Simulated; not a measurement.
# Tl2Br2N2H6, a composed functional: a self-consistent calculation at fixed positions

Program: an electronic-structure code (development build), plane waves with its own PAW datasets. The cell is a known structure type with other elements put in, at an estimated volume. It was generated, and needn't be a real material.

## Input

Lengths are in Å, energies in eV and positions fractional. Keys for the starting density, mixing and convergence are left out.

```yaml
crystal:
  lattice:
    - [4.333188, 0.0, 0.0]
    - [0.0, 6.069212, 0.0]
    - [-0.917833, 0.0, 6.922157]
  atoms:
    - { symbol: Tl, position: [0.66743, 0.25, 0.03322] }
    - { symbol: Tl, position: [0.33257, 0.75, 0.96678] }
    - { symbol: Br, position: [0.0431, 0.25, 0.76817] }
    - { symbol: Br, position: [0.9569, 0.75, 0.23183] }
    - { symbol: "N", position: [0.4612, 0.25, 0.315] }
    - { symbol: "N", position: [0.5388, 0.75, 0.685] }
    - { symbol: H, position: [0.633923, 0.25, 0.436314] }
    - { symbol: H, position: [0.366077, 0.75, 0.563686] }
    - { symbol: H, position: [0.335108, 0.398626, 0.313801] }
    - { symbol: H, position: [0.664892, 0.898626, 0.686199] }
    - { symbol: H, position: [0.664892, 0.601374, 0.686199] }
    - { symbol: H, position: [0.335108, 0.101374, 0.313801] }
kpoints:
  mp_grid: { grid: [4, 3, 3], shift: [0.0, 0.0, 0.0] }
magnetization:
  spin_polarized: false
scf:
  occupations: { method: fermi_dirac }
  lower_state_search: "off"
hamiltonian:
  pseudopotentials: { kind: paw }
  xc: { exchange: b88, correlation: pbe }
basis:
  ecutwfc: 420
```

## Result

- Free energy: -29431.3837 eV per cell, -2452.6153 eV per atom (its zero depends on the PAW datasets)
- Energy extrapolated to zero smearing: -29431.3802 eV per cell
- Valence electrons: 56
- k-points at the start of the run: 14
- Spin: not polarised

Electrons near each atom are the smooth valence density's integral over a sphere (radii in Å: Tl 1.40, Br 1.40, N 1.02, H 0.66). The spheres may overlap, only waves up to 11 Å⁻¹ are summed, and the values aren't ionic charges.

| Atom | Electrons |
|---|---|
| Tl 1 | 11.37 |
| Tl 2 | 11.37 |
| Br 3 | 6.15 |
| Br 4 | 6.15 |
| N 5 | 5.42 |
| N 6 | 5.42 |
| H 7 | 0.89 |
| H 8 | 0.89 |
| H 9 | 0.89 |
| H 10 | 0.89 |
| H 11 | 0.89 |
| H 12 | 0.89 |

Long-wave Fourier components of the smooth valence density, as its integral over the cell times exp(-iG·r), in electrons:

| h k l | d, Å | Re | Im |
|---|---|---|---|
| 0 0 1 | 6.922 | 16.8 | 0.00 |
| 0 1 1 | 4.564 | -4.35 | 0.00 |
| 0 1 -1 | 4.564 | 4.35 | 0.00 |
| 1 0 0 | 4.296 | -11.0 | 0.00 |
| 1 0 -1 | 3.886 | -4.97 | 0.00 |
| 1 1 0 | 3.506 | 9.71 | 0.00 |
| 1 -1 0 | 3.506 | -9.71 | 0.00 |
| 0 0 2 | 3.461 | 1.40 | 0.00 |
| 1 0 1 | 3.452 | -1.16 | 0.00 |
| 1 1 -1 | 3.273 | -2.49 | 0.00 |
| 1 -1 -1 | 3.273 | 2.49 | 0.00 |
| 0 2 0 | 3.035 | -27.7 | 0.00 |
| 0 1 2 | 3.007 | 2.58 | 0.00 |
| 0 1 -2 | 3.007 | -2.58 | 0.00 |

This state isn't known to be the ground state.
